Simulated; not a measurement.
# Sc4Ge2, PBE: a self-consistent calculation at fixed positions

Program: an electronic-structure code (development build), plane waves with its own PAW datasets. The cell is a known structure type with other elements put in, at an estimated volume. It was generated, and needn't be a real material.

## Input

Lengths are in Å, energies in eV and positions fractional. Keys for the starting density, mixing and convergence are left out.

```yaml
crystal:
  lattice:
    - [5.311014, 0.0, 0.0]
    - [0.0, 5.311014, 0.0]
    - [0.0, 0.0, 3.57343]
  atoms:
    - { symbol: Sc, position: [0.3057, 0.3057, 0.0] }
    - { symbol: Sc, position: [0.1943, 0.8057, 0.5] }
    - { symbol: Sc, position: [0.6943, 0.6943, 0.0] }
    - { symbol: Sc, position: [0.8057, 0.1943, 0.5] }
    - { symbol: Ge, position: [0.0, 0.0, 0.0] }
    - { symbol: Ge, position: [0.5, 0.5, 0.5] }
kpoints:
  mp_grid: { grid: [4, 4, 5], shift: [0.5, 0.5, 0.5] }
magnetization:
  spin_polarized: false
scf:
  occupations: { method: fermi_dirac }
  lower_state_search: "off"
hamiltonian:
  pseudopotentials: { kind: paw }
  xc: pbe
basis:
  ecutwfc: 420
```

## Result

- Free energy: -17127.6385 eV per cell, -2854.6064 eV per atom (its zero depends on the PAW datasets)
- Energy extrapolated to zero smearing: -17127.5123 eV per cell
- Valence electrons: 72
- k-points at the start of the run: 9
- Spin: not polarised

Electrons near each atom are the smooth valence density's integral over a sphere (radii in Å: Sc 1.40, Ge 1.40). The spheres may overlap, only waves up to 11 Å⁻¹ are summed, and the values aren't ionic charges.

| Atom | Electrons |
|---|---|
| Sc 1 | 10.17 |
| Sc 2 | 10.17 |
| Sc 3 | 10.17 |
| Sc 4 | 10.17 |
| Ge 5 | 14.17 |
| Ge 6 | 14.17 |

Long-wave Fourier components of the smooth valence density, as its integral over the cell times exp(-iG·r), in electrons:

| h k l | d, Å | Re | Im |
|---|---|---|---|
| 1 1 0 | 3.756 | 25.7 | 0.00 |
| 1 -1 0 | 3.756 | 25.7 | 0.00 |
| 0 1 1 | 2.965 | 10.7 | 0.00 |
| 0 1 -1 | 2.965 | 10.7 | 0.00 |
| 1 0 1 | 2.965 | 10.7 | 0.00 |
| 1 0 -1 | 2.965 | 10.7 | 0.00 |
| 0 2 0 | 2.655 | 0.62 | 0.00 |
| 2 0 0 | 2.655 | 0.62 | 0.00 |
| 1 1 1 | 2.589 | -19.6 | 0.00 |
| 1 1 -1 | 2.589 | -19.6 | 0.00 |
| 1 -1 1 | 2.589 | 19.6 | 0.00 |
| 1 -1 -1 | 2.589 | 19.6 | 0.00 |
| 1 2 0 | 2.375 | 12.2 | 0.00 |
| 1 -2 0 | 2.375 | -12.2 | 0.00 |

This state isn't known to be the ground state.
